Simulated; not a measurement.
# SiF6As2, r2SCAN with spin-orbit coupling: a self-consistent calculation at fixed positions

Program: an electronic-structure code (development build), plane waves with its own PAW datasets. The cell is a known structure type with other elements put in, then strained and with its atoms displaced. It was generated, and needn't be a real material.

## Input

Lengths are in Å, energies in eV and positions fractional. Keys for the starting density, mixing and convergence are left out.

```yaml
crystal:
  lattice:
    - [6.228917, -0.068317, 0.007109]
    - [-3.173623, 5.265249, -0.005734]
    - [0.005888, -0.002084, 5.068576]
  atoms:
    - { symbol: Si, position: [0.020168, 0.029956, 0.975538] }
    - { symbol: F, position: [0.137881, 0.867692, 0.227534] }
    - { symbol: F, position: [0.117251, 0.261109, 0.191972] }
    - { symbol: F, position: [0.751675, 0.876815, 0.184993] }
    - { symbol: F, position: [0.849839, 0.123579, 0.809545] }
    - { symbol: F, position: [0.304332, 0.178975, 0.836072] }
    - { symbol: F, position: [0.857582, 0.737472, 0.785996] }
    - { symbol: As, position: [0.357128, 0.658641, 0.253121] }
    - { symbol: As, position: [0.648675, 0.326732, 0.746789] }
kpoints:
  mp_grid: { grid: [4, 4, 4], shift: [0.0, 0.5, 0.0] }
magnetization:
  noncollinear: true
  spin_orbit: true
scf:
  occupations: { method: methfessel_paxton, width: 0.0493 }
hamiltonian:
  pseudopotentials: { kind: paw_fr }
  xc: r2scan
basis:
  ecutwfc: 500
```

## Result

- Free energy: -15217.4665 eV per cell, -1690.8296 eV per atom (its zero depends on the PAW datasets)
- Energy extrapolated to zero smearing: -15217.4663 eV per cell
- Valence electrons: 76
- k-points at the start of the run: 32
- Spin: spinor wavefunctions, with every site's spin moment under 0.01 μB

Electrons near each atom are the smooth valence density's integral over a sphere (radii in Å: Si 1.40, F 0.96, As 1.40). The spheres may overlap, only waves up to 11 Å⁻¹ are summed, and the values aren't ionic charges.

| Atom | Electrons |
|---|---|
| Si 1 | 6.82 |
| F 2 | 6.69 |
| F 3 | 6.85 |
| F 4 | 6.79 |
| F 5 | 6.82 |
| F 6 | 6.87 |
| F 7 | 6.76 |
| As 8 | 13.52 |
| As 9 | 13.76 |

Long-wave Fourier components of the smooth valence density, as its integral over the cell times exp(-iG·r), in electrons:

| h k l | d, Å | Re | Im |
|---|---|---|---|
| 1 -1 0 | 5.404 | 8.71 | 1.39 |
| 1 0 0 | 5.300 | 1.47 | 1.50 |
| 0 1 0 | 5.230 | 4.82 | -1.89 |
| 0 0 1 | 5.069 | 14.5 | -0.35 |
| 1 -1 1 | 3.701 | 31.6 | 1.01 |
| 1 -1 -1 | 3.693 | -17.6 | 2.43 |
| 1 0 1 | 3.666 | -19.5 | -2.20 |
| 1 0 -1 | 3.660 | 29.2 | 2.42 |
| 0 1 -1 | 3.641 | -17.9 | -2.15 |
| 0 1 1 | 3.638 | 30.3 | -3.77 |
| 2 -1 0 | 3.114 | 13.3 | 1.13 |
| 1 -2 0 | 3.072 | 14.2 | -0.61 |
| 1 1 0 | 3.014 | 14.2 | 3.73 |
| 2 -2 0 | 2.702 | -23.8 | 1.60 |

This state isn't known to be the ground state.
